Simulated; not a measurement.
# PtF6Zn, a composed functional: a self-consistent calculation at fixed positions

Program: an electronic-structure code (development build), plane waves with its own PAW datasets. The cell is strained, with displaced atoms. It was generated, and needn't be a real material.

## Input

Lengths are in Å, energies in eV and positions fractional. Keys for the starting density, mixing and convergence are left out.

```yaml
crystal:
  lattice:
    - [2.441895, 4.305938, -0.005524]
    - [-2.489981, 4.333701, -0.022811]
    - [0.03202, -2.895013, 4.55204]
  atoms:
    - { symbol: Pt, position: [0.989971, 0.999998, 0.000124] }
    - { symbol: F, position: [0.235464, 0.646391, 0.752175] }
    - { symbol: F, position: [0.875249, 0.242389, 0.749713] }
    - { symbol: F, position: [0.66161, 0.852126, 0.749835] }
    - { symbol: F, position: [0.780263, 0.344751, 0.253793] }
    - { symbol: F, position: [0.127163, 0.773333, 0.253687] }
    - { symbol: F, position: [0.358856, 0.118208, 0.25382] }
    - { symbol: Zn, position: [0.502614, 0.493922, 0.503871] }
kpoints:
  mp_grid: { grid: [3, 3, 2], shift: [0, 0, 0] }
magnetization:
  spin_polarized: false
scf:
  occupations: { method: fermi_dirac }
hamiltonian:
  pseudopotentials: { kind: paw }
  xc:
    exchange: hjs_pbesol
    correlation: pbesol
    exx: { coeff: 0.213, omega: 0.204 }
basis:
  ecutwfc: 420
```

## Result

The hybrid ran on the mesh above. Its free energy and density were then corrected to a 5×5×4 mesh, by adding the change that a PBEsol run showed between the two meshes.

- Free energy: -20516.7790 eV per cell, -2564.5974 eV per atom (its zero depends on the PAW datasets)
- Valence electrons: 72
- k-points at the start of the run: 10
- Spin: not polarised

Electrons near each atom are the smooth valence density's integral over a sphere (radii in Å: Pt 1.40, F 0.96, Zn 1.40). The spheres may overlap, only waves up to 11 Å⁻¹ are summed, and the values aren't ionic charges.

| Atom | Electrons |
|---|---|
| Pt 1 | 18.50 |
| F 2 | 6.83 |
| F 3 | 6.78 |
| F 4 | 6.87 |
| F 5 | 6.88 |
| F 6 | 6.81 |
| F 7 | 6.80 |
| Zn 8 | 11.91 |

Long-wave Fourier components of the smooth valence density, as the integral over the cell of the density times exp(-iG·r), in electrons:

| h k l | d, Å | Re | Im |
|---|---|---|---|
| 0 0 1 | 4.542 | 3.57 | 0.25 |
| 1 1 -1 | 4.125 | 5.76 | 0.77 |
| 0 1 0 | 4.093 | 5.81 | 0.14 |
| 1 0 0 | 4.071 | 6.76 | 1.27 |
| 0 1 -1 | 3.654 | 27.8 | 2.42 |
| 1 1 0 | 3.637 | 27.2 | -0.09 |
| 1 0 -1 | 3.609 | 27.4 | 0.70 |
| 1 1 -2 | 2.683 | 12.2 | 1.86 |
| 1 0 1 | 2.665 | 11.8 | 0.34 |
| 0 1 1 | 2.659 | 11.5 | -1.19 |
| 1 2 -1 | 2.499 | 3.87 | 1.19 |
| 2 1 -1 | 2.475 | 2.55 | 1.78 |
| 1 -1 0 | 2.466 | 3.50 | 0.21 |
| 0 1 -2 | 2.312 | -0.85 | -1.00 |

This state isn't known to be the ground state.
